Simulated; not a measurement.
# SiH4, PBE: a self-consistent calculation at fixed positions

Program: an electronic-structure code (development build), plane waves with its own PAW datasets. The system is an isolated atom, molecule or cluster in a periodic box.

## Input

Lengths are in Å, energies in eV and positions fractional. Keys for the starting density, mixing and convergence are left out.

```yaml
crystal:
  lattice:
    - [11.543692, 0.0, 0.0]
    - [0.0, 11.329146, 0.0]
    - [0.0, 0.0, 11.289392]
  atoms:
    - { symbol: Si, position: [0.520214673, 0.500190371, 0.46328409], spin: 1.0 }
    - { symbol: H, position: [0.5822224, 0.40198211, 0.452962654] }
    - { symbol: H, position: [0.41415255, 0.485544289, 0.409857899] }
    - { symbol: H, position: [0.500930724, 0.542621069, 0.590142101] }
    - { symbol: H, position: [0.58584745, 0.59801789, 0.410838843] }
kpoints:
  mp_grid: { grid: [1, 1, 1], shift: [0.0, 0.0, 0.0] }
magnetization:
  spin_polarized: true
scf:
  occupations: { method: fermi_dirac }
hamiltonian:
  pseudopotentials: { kind: paw }
  xc: pbe
basis:
  ecutwfc: 420
total_charge: 1
```

## Result

- Free energy: -688.7312 eV per cell, -137.7462 eV per atom (its zero depends on the PAW datasets)
- Energy extrapolated to zero smearing: -688.6939 eV per cell
- Valence electrons: 7
- k-points at the start of the run: 1
- Spin: collinear
- Total spin moment of the cell: about 1.0 μB

Electrons near each atom are the smooth valence density's integral over a sphere (radii in Å: Si 1.40, H 0.66). The spheres may overlap, only waves up to 11 Å⁻¹ are summed, and the values aren't ionic charges. The spin moments are the program's own, from other spheres that don't overlap.

| Atom | Electrons | Spin moment, μB |
|---|---|---|
| Si 1 | 4.06 | 0.02 |
| H 2 | 0.79 | 0.03 |
| H 3 | 0.74 | 0.06 |
| H 4 | 0.59 | 0.22 |
| H 5 | 0.64 | 0.18 |

Long-wave Fourier components of the smooth valence density, as its integral over the cell times exp(-iG·r), in electrons:

| h k l | d, Å | Re | Im |
|---|---|---|---|
| 1 0 0 | 11.544 | -6.27 | 0.83 |
| 0 1 0 | 11.329 | -6.30 | 0.09 |
| 0 0 1 | 11.289 | -6.16 | -1.50 |
| 1 1 0 | 8.086 | 5.63 | -0.73 |
| 1 -1 0 | 8.086 | 5.68 | -0.53 |
| 1 0 1 | 8.071 | 5.71 | 0.49 |
| 1 0 -1 | 8.071 | 5.34 | -2.03 |
| 0 1 1 | 7.997 | 5.47 | 1.29 |
| 0 1 -1 | 7.997 | 5.62 | -1.34 |
| 1 1 1 | 6.574 | -5.02 | -0.41 |
| 1 1 -1 | 6.574 | -4.95 | 1.68 |
| 1 -1 1 | 6.574 | -5.17 | -0.62 |
| 1 -1 -1 | 6.574 | -4.77 | 1.72 |
| 2 0 0 | 5.772 | 4.42 | -1.33 |

This state isn't known to be the ground state.
